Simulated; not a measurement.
# Rh8B4, r2SCAN: a self-consistent calculation at fixed positions

Program: an electronic-structure code (development build), plane waves with its own PAW datasets. The cell is strained, with displaced atoms. It was generated, and needn't be a real material.

## Input

Lengths are in Å, energies in eV and positions fractional. Keys for the starting density, mixing and convergence are left out.

```yaml
crystal:
  lattice:
    - [5.395042, -0.07963, -0.003731]
    - [-0.058474, 4.117013, 0.012007]
    - [-0.005121, 0.022446, 7.843749]
  atoms:
    - { symbol: Rh, position: [0.16542, 0.197304, 0.59733] }
    - { symbol: Rh, position: [0.264753, 0.768637, 0.070964] }
    - { symbol: Rh, position: [0.584368, 0.227454, 0.895778] }
    - { symbol: Rh, position: [0.832424, 0.790486, 0.41099] }
    - { symbol: Rh, position: [0.065261, 0.259677, 0.160308] }
    - { symbol: Rh, position: [0.510976, 0.734471, 0.698135] }
    - { symbol: Rh, position: [0.499988, 0.226569, 0.305148] }
    - { symbol: Rh, position: [0.996614, 0.777091, 0.810444] }
    - { symbol: B, position: [0.692768, 0.275254, 0.621703] }
    - { symbol: B, position: [0.790598, 0.750675, 0.112177] }
    - { symbol: B, position: [0.235863, 0.255771, 0.899798] }
    - { symbol: B, position: [0.213021, 0.742865, 0.405914] }
kpoints:
  mp_grid: { grid: [4, 5, 3], shift: [0.5, 0.5, 0.0] }
magnetization:
  spin_polarized: false
scf:
  occupations: { method: methfessel_paxton, width: 0.0157 }
  lower_state_search: "off"
hamiltonian:
  pseudopotentials: { kind: paw }
  xc: r2scan
basis:
  ecutwfc: 500
```

## Result

- Free energy: -51941.5181 eV per cell, -4328.4598 eV per atom (its zero depends on the PAW datasets)
- Energy extrapolated to zero smearing: -51941.5181 eV per cell
- Valence electrons: 148
- k-points at the start of the run: 30
- Spin: not polarised

Electrons near each atom are the smooth valence density's integral over a sphere (radii in Å: Rh 1.40, B 1.15). The spheres may overlap, only waves up to 11 Å⁻¹ are summed, and the values aren't ionic charges.

| Atom | Electrons |
|---|---|
| Rh 1 | 16.09 |
| Rh 2 | 16.37 |
| Rh 3 | 16.43 |
| Rh 4 | 16.17 |
| Rh 5 | 16.31 |
| Rh 6 | 16.21 |
| Rh 7 | 15.96 |
| Rh 8 | 16.13 |
| B 9 | 2.40 |
| B 10 | 2.21 |
| B 11 | 2.92 |
| B 12 | 2.40 |

Long-wave Fourier components of the smooth valence density, as the integral over the cell of the density times exp(-iG·r), in electrons:

| h k l | d, Å | Re | Im |
|---|---|---|---|
| 0 0 1 | 7.844 | 4.35 | 5.13 |
| 1 0 0 | 5.393 | -0.01 | -11.7 |
| 1 0 -1 | 4.447 | 2.21 | -4.99 |
| 1 0 1 | 4.442 | -3.19 | -15.4 |
| 0 1 0 | 4.116 | 12.6 | 0.21 |
| 0 0 2 | 3.922 | -11.9 | -0.54 |
| 0 1 1 | 3.653 | -17.7 | -0.73 |
| 0 1 -1 | 3.636 | 11.9 | -1.99 |
| 1 -1 0 | 3.318 | 10.4 | -11.9 |
| 1 1 0 | 3.227 | -5.00 | 9.41 |
| 1 0 -2 | 3.174 | 36.9 | 6.07 |
| 1 0 2 | 3.170 | -23.9 | -14.5 |
| 1 -1 -1 | 3.062 | -26.7 | -7.08 |
| 1 -1 1 | 3.050 | -25.4 | -1.03 |

This state isn't known to be the ground state.
